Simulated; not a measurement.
# TiGaNi2, PBE0: a self-consistent calculation at fixed positions

Program: an electronic-structure code (development build), plane waves with its own PAW datasets. The cell is a known structure type with other elements put in, at an estimated volume. It was generated, and needn't be a real material.

## Input

Lengths are in Å, energies in eV and positions fractional. Keys for the starting density, mixing and convergence are left out.

```yaml
crystal:
  lattice:
    - [0.0, 2.946389, 2.946389]
    - [2.946389, 0.0, 2.946389]
    - [2.946389, 2.946389, 0.0]
  atoms:
    - { symbol: Ti, position: [0.5, 0.5, 0.5] }
    - { symbol: Ga, position: [0.0, 0.0, 0.0] }
    - { symbol: Ni, position: [0.25, 0.25, 0.25] }
    - { symbol: Ni, position: [0.75, 0.75, 0.75] }
kpoints:
  mp_grid: { grid: [3, 3, 3], shift: [0, 0, 0] }
magnetization:
  spin_polarized: false
scf:
  occupations: { method: fermi_dirac, width: 0.0131 }
hamiltonian:
  pseudopotentials: { kind: paw }
  xc: pbe0
basis:
  ecutwfc: 420
```

## Result

The hybrid ran on the mesh above. Its free energy and density were then corrected to a 5×5×5 mesh, by adding the change that a PBE run showed between the two meshes.

- Free energy: -17960.3543 eV per cell, -4490.0886 eV per atom (its zero depends on the PAW datasets)
- Valence electrons: 61
- k-points at the start of the run: 4
- Spin: not polarised

Electrons near each atom are the smooth valence density's integral over a sphere (radii in Å: Ti 1.40, Ga 1.40, Ni 1.38). The spheres may overlap, only waves up to 11 Å⁻¹ are summed, and the values aren't ionic charges.

| Atom | Electrons |
|---|---|
| Ti 1 | 11.16 |
| Ga 2 | 12.47 |
| Ni 3 | 18.05 |
| Ni 4 | 18.05 |

Long-wave Fourier components of the smooth valence density, as its integral over the cell times exp(-iG·r), in electrons:

| h k l | d, Å | Re | Im |
|---|---|---|---|
| 0 0 1 | 3.402 | 1.78 | 0.00 |
| 0 1 0 | 3.402 | 1.78 | 0.00 |
| 1 0 0 | 3.402 | 1.78 | 0.00 |
| 1 1 1 | 3.402 | 1.78 | 0.00 |
| 0 1 1 | 2.946 | -11.1 | 0.00 |
| 1 0 1 | 2.946 | -11.1 | 0.00 |
| 1 1 0 | 2.946 | -11.1 | 0.00 |
| 0 1 -1 | 2.083 | 33.8 | 0.00 |
| 1 0 -1 | 2.083 | 33.8 | 0.00 |
| 1 1 2 | 2.083 | 33.8 | 0.00 |
| 1 -1 0 | 2.083 | 33.8 | 0.00 |
| 1 2 1 | 2.083 | 33.8 | 0.00 |
| 2 1 1 | 2.083 | 33.8 | 0.00 |
| 0 1 2 | 1.777 | 2.28 | 0.00 |

This state isn't known to be the ground state.
